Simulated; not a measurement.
# I2Ba2H2, a composed functional: a self-consistent calculation at fixed positions

Program: an electronic-structure code (development build), plane waves with its own PAW datasets. The cell is strained, with displaced atoms. It was generated, and needn't be a real material.

## Input

Lengths are in Å, energies in eV and positions fractional. Keys for the starting density, mixing and convergence are left out.

```yaml
crystal:
  lattice:
    - [4.680559, -0.015657, -0.023782]
    - [-0.015657, 4.736468, 0.009451]
    - [-0.039093, 0.015536, 7.654077]
  atoms:
    - { symbol: I, position: [0.231939, 0.273398, 0.657453] }
    - { symbol: I, position: [0.718109, 0.760009, 0.325024] }
    - { symbol: Ba, position: [0.269808, 0.261411, 0.190147] }
    - { symbol: Ba, position: [0.782353, 0.763414, 0.823036] }
    - { symbol: H, position: [0.738937, 0.271695, 0.975755] }
    - { symbol: H, position: [0.284656, 0.771978, 0.984916] }
kpoints:
  mp_grid: { grid: [2, 2, 2], shift: [0, 0, 0] }
magnetization:
  spin_polarized: false
scf:
  occupations: { method: fermi_dirac, width: 0.1082 }
hamiltonian:
  pseudopotentials: { kind: paw }
  xc:
    exchange: pbe
    correlation: pbe
    exx: { coeff: 0.126, omega: 0.118 }
basis:
  ecutwfc: 420
```

## Result

The hybrid ran on the mesh above. Its free energy and density were then corrected to a 4×4×3 mesh, by adding the change that a PBE run showed between the two meshes.

- Free energy: -26973.7408 eV per cell, -4495.6235 eV per atom (its zero depends on the PAW datasets)
- Valence electrons: 56
- k-points at the start of the run: 8
- Spin: not polarised

Electrons near each atom are the smooth valence density's integral over a sphere (radii in Å: I 1.40, Ba 1.40, H 0.66). The spheres may overlap, only waves up to 11 Å⁻¹ are summed, and the values aren't ionic charges.

| Atom | Electrons |
|---|---|
| I 1 | 15.17 |
| I 2 | 15.18 |
| Ba 3 | 7.34 |
| Ba 4 | 7.35 |
| H 5 | 0.63 |
| H 6 | 0.63 |

Long-wave Fourier components of the smooth valence density, as its integral over the cell times exp(-iG·r), in electrons:

| h k l | d, Å | Re | Im |
|---|---|---|---|
| 0 0 1 | 7.654 | -6.93 | -0.84 |
| 0 1 0 | 4.736 | -1.06 | 0.11 |
| 1 0 0 | 4.680 | -0.98 | -0.24 |
| 0 1 1 | 4.035 | 12.8 | 0.05 |
| 0 1 -1 | 4.020 | -11.4 | 3.05 |
| 1 0 -1 | 4.011 | -11.6 | -3.28 |
| 1 0 1 | 3.975 | 12.2 | 6.56 |
| 0 0 2 | 3.827 | -16.7 | -0.32 |
| 1 -1 0 | 3.340 | 27.8 | 4.92 |
| 1 1 0 | 3.318 | -28.1 | 0.42 |
| 1 -1 -1 | 3.073 | -9.21 | -2.16 |
| 1 -1 1 | 3.050 | -8.37 | -3.91 |
| 1 1 -1 | 3.049 | 10.9 | -0.08 |
| 1 1 1 | 3.039 | 7.33 | 1.66 |

This state isn't known to be the ground state.
